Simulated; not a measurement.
# Fe2, r2SCAN: a self-consistent calculation at fixed positions

Program: an electronic-structure code (development build), plane waves with its own PAW datasets. The cell is a known structure type with other elements put in, then strained and with its atoms displaced. It was generated, and needn't be a real material.

## Input

Lengths are in Å, energies in eV and positions fractional. Keys for the starting density, mixing and convergence are left out.

```yaml
crystal:
  lattice:
    - [1.140875, 1.958221, -0.024819]
    - [-1.173975, 1.977332, -0.008057]
    - [-0.031611, -0.035795, 4.371926]
  atoms:
    - { symbol: Fe, position: [0.282383, 0.282765, 0.259875] }
    - { symbol: Fe, position: [0.709773, 0.671895, 0.760049] }
kpoints:
  mp_grid: { grid: [9, 9, 4], shift: [0.0, 0.5, 0.5] }
magnetization:
  spin_polarized: false
scf:
  occupations: { method: fermi_dirac }
  lower_state_search: "off"
hamiltonian:
  pseudopotentials: { kind: paw }
  xc: r2scan
basis:
  ecutwfc: 500
```

## Result

- Free energy: -8969.6952 eV per cell, -4484.8476 eV per atom (its zero depends on the PAW datasets)
- Energy extrapolated to zero smearing: -8969.6289 eV per cell
- Valence electrons: 32
- k-points at the start of the run: 162
- Spin: not polarised

Electrons near each atom are the smooth valence density's integral over a sphere (radii in Å: Fe 1.40). The spheres may overlap, only waves up to 11 Å⁻¹ are summed, and the values aren't ionic charges.

| Atom | Electrons |
|---|---|
| Fe 1 | 16.61 |
| Fe 2 | 16.61 |

Long-wave Fourier components of the smooth valence density, as its integral over the cell times exp(-iG·r), in electrons:

| h k l | d, Å | Re | Im |
|---|---|---|---|
| 0 0 2 | 2.186 | -18.1 | 2.27 |
| 0 1 0 | 2.010 | -5.65 | -0.81 |
| 1 0 0 | 1.980 | -3.72 | -0.09 |
| 1 1 0 | 1.967 | -13.6 | -2.29 |
| 0 1 1 | 1.829 | -14.2 | -1.14 |
| 0 1 -1 | 1.823 | 13.9 | 2.89 |
| 1 0 -1 | 1.818 | 14.6 | 1.28 |
| 1 1 -1 | 1.805 | -7.94 | -1.86 |
| 1 0 1 | 1.790 | -14.4 | 0.55 |
| 1 1 1 | 1.783 | 7.98 | 0.84 |
| 1 0 -2 | 1.483 | 2.62 | 0.40 |
| 0 1 2 | 1.482 | 3.96 | 0.07 |
| 0 1 -2 | 1.476 | 3.81 | 1.05 |
| 1 1 -2 | 1.474 | 9.23 | 2.78 |

This state isn't known to be the ground state.
